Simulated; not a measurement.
# TbBrSb2O4, a composed functional +U: a self-consistent calculation at fixed positions

Program: an electronic-structure code (development build), plane waves with its own PAW datasets. The cell is a known structure type with other elements put in, then strained and with its atoms displaced. It was generated, and needn't be a real material.

## Input

Lengths are in Å, energies in eV and positions fractional. Keys for the starting density, mixing and convergence are left out.

```yaml
crystal:
  lattice:
    - [3.845765, -0.022618, 0.031868]
    - [-0.022618, 3.851236, -0.074333]
    - [0.075251, -0.175526, 9.046212]
  symmetry: { detect: false, time_reversal: true }
  atoms:
    - { symbol: Tb, position: [0.973266, 0.992846, 0.982175] }
    - { symbol: Br, position: [0.989267, 0.004325, 0.491083] }
    - { symbol: Sb, position: [0.495984, 0.475974, 0.732489] }
    - { symbol: Sb, position: [0.524116, 0.499768, 0.271936] }
    - { symbol: O, position: [0.481851, 0.021577, 0.853184] }
    - { symbol: O, position: [0.029943, 0.515612, 0.849857] }
    - { symbol: O, position: [0.513674, 0.019456, 0.13858] }
    - { symbol: O, position: [0.999766, 0.513981, 0.159675] }
kpoints:
  mp_grid: { grid: [5, 5, 2], shift: [0.5, 0.0, 0.5] }
magnetization:
  spin_polarized: false
scf:
  occupations: { method: fermi_dirac }
hamiltonian:
  pseudopotentials: { kind: paw }
  xc: { exchange: r2scan, correlation: pbe }
  hubbard:
    projectors: all-electron-ortho-atomic
    sites: [{ species: Tb, l: f, u_eff: 4.12 }]
basis:
  ecutwfc: 500
```

## Result

- Free energy: -28019.8757 eV per cell, -3502.4845 eV per atom (its zero depends on the PAW datasets)
- Energy extrapolated to zero smearing: -28019.8757 eV per cell
- Valence electrons: 80
- k-points at the start of the run: 25
- Spin: not polarised

Electrons near each atom are the smooth valence density's integral over a sphere (radii in Å: Tb 1.40, Br 1.40, Sb 1.40, O 0.95). The spheres may overlap, only waves up to 11 Å⁻¹ are summed, and the values aren't ionic charges.

| Atom | Electrons |
|---|---|
| Tb 1 | 16.90 |
| Br 2 | 6.10 |
| Sb 3 | 12.93 |
| Sb 4 | 12.89 |
| O 5 | 5.80 |
| O 6 | 5.80 |
| O 7 | 5.72 |
| O 8 | 5.73 |

Eigenvalues of the Hubbard occupation matrices (for one spin):

- Tb 1 4f: 0.01 0.01 0.03 1.00 1.00 1.00 1.00

Long-wave Fourier components of the smooth valence density, as its integral over the cell times exp(-iG·r), in electrons:

| h k l | d, Å | Re | Im |
|---|---|---|---|
| 0 0 1 | 9.040 | 21.6 | 1.56 |
| 0 0 2 | 4.520 | -9.00 | 4.43 |
| 0 1 0 | 3.849 | -2.87 | -1.43 |
| 1 0 0 | 3.845 | -3.06 | 2.74 |
| 0 1 -1 | 3.591 | 10.9 | -1.12 |
| 1 0 1 | 3.559 | 13.9 | 1.79 |
| 1 0 -1 | 3.518 | 7.91 | 0.39 |
| 0 1 1 | 3.493 | 13.7 | 2.16 |
| 0 0 3 | 3.013 | -2.51 | 3.22 |
| 0 1 -2 | 2.988 | 32.6 | -0.44 |
| 1 0 2 | 2.953 | 30.0 | 3.92 |
| 1 0 -2 | 2.906 | 27.7 | -1.24 |
| 0 1 2 | 2.876 | 30.7 | 3.54 |
| 1 -1 0 | 2.736 | 12.1 | -1.92 |

This state isn't known to be the ground state.
